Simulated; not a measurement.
# TlO, PBE: a self-consistent calculation at fixed positions

Program: an electronic-structure code (development build), plane waves with its own PAW datasets. The system is an isolated atom, molecule or cluster in a periodic box.

## Input

Lengths are in Å, energies in eV and positions fractional. Keys for the starting density, mixing and convergence are left out.

```yaml
crystal:
  lattice:
    - [7.411572, 0.0, 0.0]
    - [0.0, 10.456266, 0.0]
    - [0.0, 0.0, 6.560936]
  atoms:
    - { symbol: Tl, position: [0.307142, 0.596177, 0.434511] }
    - { symbol: O, position: [0.508028, 0.77851, 0.507998] }
kpoints:
  mp_grid: { grid: [1, 1, 1], shift: [0.0, 0.0, 0.0] }
magnetization:
  spin_polarized: false
scf:
  occupations: { method: fermi_dirac }
  lower_state_search: "off"
hamiltonian:
  pseudopotentials: { kind: paw }
  xc: pbe
basis:
  ecutwfc: 420
```

## Result

- Free energy: -12007.0473 eV per cell, -6003.5237 eV per atom (its zero depends on the PAW datasets)
- Energy extrapolated to zero smearing: -12006.9170 eV per cell
- Valence electrons: 19
- k-points at the start of the run: 1
- Spin: not polarised

Electrons near each atom are the smooth valence density's integral over a sphere (radii in Å: Tl 1.40, O 0.95). The spheres may overlap, only waves up to 11 Å⁻¹ are summed, and the values aren't ionic charges.

| Atom | Electrons |
|---|---|
| Tl 1 | 11.10 |
| O 2 | 5.25 |

Long-wave Fourier components of the smooth valence density, as its integral over the cell times exp(-iG·r), in electrons:

| h k l | d, Å | Re | Im |
|---|---|---|---|
| 0 1 0 | 10.456 | -8.62 | 12.8 |
| 1 0 0 | 7.412 | -9.94 | -10.2 |
| 0 0 1 | 6.561 | -15.9 | -4.08 |
| 1 1 0 | 6.047 | 7.26 | 0.41 |
| 1 -1 0 | 6.047 | -3.33 | 16.2 |
| 0 1 1 | 5.558 | 8.85 | -7.50 |
| 0 1 -1 | 5.558 | 4.77 | -14.5 |
| 0 2 0 | 5.228 | -1.62 | -7.39 |
| 1 0 1 | 4.913 | 4.95 | 9.27 |
| 1 0 -1 | 4.913 | 12.4 | 7.12 |
| 1 1 1 | 4.446 | -3.30 | -2.81 |
| 1 1 -1 | 4.446 | -8.23 | 3.38 |
| 1 -1 1 | 4.446 | 6.19 | -12.8 |
| 1 -1 -1 | 4.446 | -0.63 | -14.6 |

This state isn't known to be the ground state.
